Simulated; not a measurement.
# N4Be4Y2, a composed functional: a self-consistent calculation at fixed positions

Program: an electronic-structure code (development build), plane waves with its own PAW datasets. The cell is a known structure type with other elements put in, then strained and with its atoms displaced. It was generated, and needn't be a real material.

## Input

Lengths are in Å, energies in eV and positions fractional. Keys for the starting density, mixing and convergence are left out.

```yaml
crystal:
  lattice:
    - [-2.840272, 2.77294, 3.435002]
    - [2.831852, -2.870944, 3.50742]
    - [2.832429, 2.863101, -3.514228]
  atoms:
    - { symbol: "N", position: [0.339029, 0.844053, 0.181985] }
    - { symbol: "N", position: [0.838937, 0.683331, 0.503846] }
    - { symbol: "N", position: [0.652254, 0.15687, 0.839244] }
    - { symbol: "N", position: [0.164927, 0.338788, 0.491505] }
    - { symbol: Be, position: [0.860486, 0.372325, 0.250182] }
    - { symbol: Be, position: [0.408862, 0.134901, 0.518425] }
    - { symbol: Be, position: [0.118127, 0.603676, 0.75138] }
    - { symbol: Be, position: [0.636562, 0.894327, 0.509279] }
    - { symbol: "Y", position: [0.253961, 0.237581, 0.994464] }
    - { symbol: "Y", position: [0.766899, 0.755458, 0.011408] }
kpoints:
  mp_grid: { grid: [3, 3, 3], shift: [0, 0, 0] }
magnetization:
  spin_polarized: false
scf:
  occupations: { method: fermi_dirac, width: 0.0226 }
hamiltonian:
  pseudopotentials: { kind: paw }
  xc:
    exchange: pbe
    correlation: pbe
    exx: [{ coeff: 0.239, omega: 0.458 }, { coeff: 0.035 }]
basis:
  ecutwfc: 420
```

## Result

The hybrid ran on the mesh above. Its free energy and density were then corrected to a 4×4×5 mesh, by adding the change that a PBE run showed between the two meshes.

- Free energy: -9618.2039 eV per cell, -961.8204 eV per atom (its zero depends on the PAW datasets)
- Valence electrons: 50
- k-points at the start of the run: 14
- Spin: not polarised

Electrons near each atom are the smooth valence density's integral over a sphere (radii in Å: N 1.02, Be 1.31, Y 1.40). The spheres may overlap, only waves up to 11 Å⁻¹ are summed, and the values aren't ionic charges.

| Atom | Electrons |
|---|---|
| N 1 | 5.05 |
| N 2 | 5.01 |
| N 3 | 5.11 |
| N 4 | 5.00 |
| Be 5 | 3.79 |
| Be 6 | 3.93 |
| Be 7 | 3.50 |
| Be 8 | 3.90 |
| Y 9 | 8.87 |
| Y 10 | 8.86 |

Long-wave Fourier components of the smooth valence density, as its integral over the cell times exp(-iG·r), in electrons:

| h k l | d, Å | Re | Im |
|---|---|---|---|
| 0 1 -1 | 4.436 | 0.12 | -0.45 |
| 1 0 -1 | 4.394 | -0.28 | 0.26 |
| 0 1 0 | 4.383 | 1.54 | -0.03 |
| 1 0 0 | 4.315 | 0.18 | 0.13 |
| 1 -1 0 | 4.000 | 7.44 | -1.20 |
| 0 0 1 | 3.989 | 7.39 | -0.47 |
| 1 1 -1 | 3.470 | 6.30 | 0.28 |
| 1 -1 -1 | 2.832 | 3.10 | -1.13 |
| 1 -1 1 | 2.817 | 3.38 | -1.20 |
| 1 1 -2 | 2.647 | -12.5 | 1.39 |
| 0 2 -1 | 2.645 | -12.7 | -1.57 |
| 2 0 -1 | 2.598 | -12.5 | 0.04 |
| 1 1 0 | 2.591 | -13.1 | 1.09 |
| 1 -2 1 | 2.392 | 7.64 | 0.72 |

This state isn't known to be the ground state.
